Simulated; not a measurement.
# Pb4Mg4Ba2, ωPBEh: a self-consistent calculation at fixed positions

Program: an electronic-structure code (development build), plane waves with its own PAW datasets. The cell is strained, with displaced atoms. It was generated, and needn't be a real material.

## Input

Lengths are in Å, energies in eV and positions fractional. Keys for the starting density, mixing and convergence are left out.

```yaml
crystal:
  lattice:
    - [5.086864, 0.002982, 0.004079]
    - [0.002982, 5.086911, 0.00523]
    - [0.009878, 0.012667, 12.28328]
  atoms:
    - { symbol: Pb, position: [0.020379, 0.478941, 0.878092] }
    - { symbol: Pb, position: [0.503044, 0.991012, 0.118447] }
    - { symbol: Mg, position: [0.050105, 0.967626, 0.000361] }
    - { symbol: Mg, position: [0.444085, 0.529675, 0.975262] }
    - { symbol: Mg, position: [0.001054, 0.486063, 0.639456] }
    - { symbol: Mg, position: [0.471795, 0.005264, 0.375804] }
    - { symbol: Ba, position: [0.02422, 0.498365, 0.256417] }
    - { symbol: Ba, position: [0.513977, 0.926157, 0.759809] }
    - { symbol: Pb, position: [0.003903, 0.950741, 0.489798] }
    - { symbol: Pb, position: [0.461494, 0.470813, 0.511975] }
kpoints:
  mp_grid: { grid: [2, 2, 1], shift: [0, 0, 0] }
magnetization:
  spin_polarized: false
scf:
  occupations: { method: methfessel_paxton, width: 0.0806 }
hamiltonian:
  pseudopotentials: { kind: paw }
  xc: wpbeh
basis:
  ecutwfc: 420
```

## Result

The hybrid ran on the mesh above. Its free energy and density were then corrected to a 4×4×2 mesh, by adding the change that a PBE run showed between the two meshes.

- Free energy: -67192.6194 eV per cell, -6719.2619 eV per atom (its zero depends on the PAW datasets)
- Valence electrons: 116
- k-points at the start of the run: 4
- Spin: not polarised

Electrons near each atom are the smooth valence density's integral over a sphere (radii in Å: Pb 1.40, Mg 1.40, Ba 1.40). The spheres may overlap, only waves up to 11 Å⁻¹ are summed, and the values aren't ionic charges.

| Atom | Electrons |
|---|---|
| Pb 1 | 12.26 |
| Pb 2 | 12.14 |
| Mg 3 | 8.91 |
| Mg 4 | 9.01 |
| Mg 5 | 8.89 |
| Mg 6 | 8.90 |
| Ba 7 | 7.30 |
| Ba 8 | 7.33 |
| Pb 9 | 12.09 |
| Pb 10 | 12.09 |

Long-wave Fourier components of the smooth valence density, as its integral over the cell times exp(-iG·r), in electrons:

| h k l | d, Å | Re | Im |
|---|---|---|---|
| 0 0 1 | 12.283 | -0.78 | 2.45 |
| 0 0 2 | 6.142 | 26.1 | 4.06 |
| 0 1 0 | 5.087 | -0.93 | 5.67 |
| 1 0 0 | 5.087 | 0.41 | -11.7 |
| 0 1 1 | 4.703 | -0.33 | -16.0 |
| 1 0 1 | 4.702 | -1.19 | 9.83 |
| 1 0 -1 | 4.697 | 0.29 | -14.5 |
| 0 1 -1 | 4.696 | 1.47 | 20.4 |
| 0 0 3 | 4.094 | -4.36 | 1.65 |
| 0 1 2 | 3.922 | 2.62 | -1.10 |
| 1 0 2 | 3.921 | 2.11 | -3.63 |
| 1 0 -2 | 3.914 | -4.44 | -10.8 |
| 0 1 -2 | 3.914 | 2.51 | 5.25 |
| 1 1 0 | 3.599 | -9.77 | 3.52 |

This state isn't known to be the ground state.
